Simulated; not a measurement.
# Tb4Bi4, PBE: a self-consistent calculation at fixed positions

Program: an electronic-structure code (development build), plane waves with its own PAW datasets. The cell is strained, with displaced atoms. It was generated, and needn't be a real material.

## Input

Lengths are in Å, energies in eV and positions fractional. Keys for the starting density, mixing and convergence are left out.

```yaml
crystal:
  lattice:
    - [-3.272947, 6.174413, 3.122391]
    - [3.01885, -3.251384, 6.31904]
    - [2.99821, 3.006019, -0.112362]
  atoms:
    - { symbol: Tb, position: [0.027211, 0.992101, 0.969113], spin: 6.0 }
    - { symbol: Tb, position: [0.003311, 0.513227, 0.470608], spin: -6.0 }
    - { symbol: Tb, position: [0.500821, 0.760131, 0.731604], spin: 6.0 }
    - { symbol: Tb, position: [0.490749, 0.261108, 0.245498], spin: -6.0 }
    - { symbol: Bi, position: [0.266163, 0.37247, 0.878704] }
    - { symbol: Bi, position: [0.244746, 0.8792, 0.390013] }
    - { symbol: Bi, position: [0.766051, 0.113163, 0.600302] }
    - { symbol: Bi, position: [0.775637, 0.614458, 0.145843] }
kpoints:
  mp_grid: { grid: [3, 3, 5], shift: [0.0, 0.0, 0.5] }
magnetization:
  spin_polarized: true
scf:
  occupations: { method: fermi_dirac }
hamiltonian:
  pseudopotentials: { kind: paw }
  xc: pbe
basis:
  ecutwfc: 420
```

## Result

- Free energy: -89366.8759 eV per cell, -11170.8595 eV per atom (its zero depends on the PAW datasets)
- Energy extrapolated to zero smearing: -89366.5735 eV per cell
- Valence electrons: 136
- k-points at the start of the run: 23
- Spin: collinear
- Total spin moment of the cell: about 0.0 μB

Electrons near each atom are the smooth valence density's integral over a sphere (radii in Å: Tb 1.40, Bi 1.40). The spheres may overlap, only waves up to 11 Å⁻¹ are summed, and the values aren't ionic charges. The spin moments are the program's own, from other spheres that don't overlap.

| Atom | Electrons | Spin moment, μB |
|---|---|---|
| Tb 1 | 16.83 | 5.82 |
| Tb 2 | 16.83 | -5.81 |
| Tb 3 | 16.73 | 5.81 |
| Tb 4 | 16.78 | -5.81 |
| Bi 5 | 13.15 | 0.01 |
| Bi 6 | 13.21 | -0.01 |
| Bi 7 | 13.05 | 0.00 |
| Bi 8 | 13.16 | 0.00 |

Long-wave Fourier components of the smooth valence density, as its integral over the cell times exp(-iG·r), in electrons:

| h k l | d, Å | Re | Im |
|---|---|---|---|
| 0 1 0 | 7.605 | 0.41 | 1.95 |
| 1 0 0 | 7.290 | 2.37 | -4.30 |
| 1 -1 0 | 5.767 | 1.72 | -6.38 |
| 1 1 0 | 4.870 | -0.64 | 1.11 |
| 0 0 1 | 4.103 | -3.84 | -1.54 |
| 1 0 1 | 4.043 | 2.22 | -5.17 |
| 0 2 0 | 3.802 | 3.01 | 2.91 |
| 1 -1 1 | 3.714 | -1.93 | -0.93 |
| 2 0 0 | 3.645 | 14.3 | 2.70 |
| 1 -2 0 | 3.630 | 14.1 | 8.18 |
| 0 1 1 | 3.612 | -3.18 | 4.16 |
| 0 1 -1 | 3.609 | 13.6 | -11.1 |
| 2 -1 0 | 3.525 | -4.39 | -8.53 |
| 1 1 1 | 3.441 | 14.6 | 5.44 |

This state isn't known to be the ground state. An open f shell has many self-consistent states, and a run often ends in a higher one.
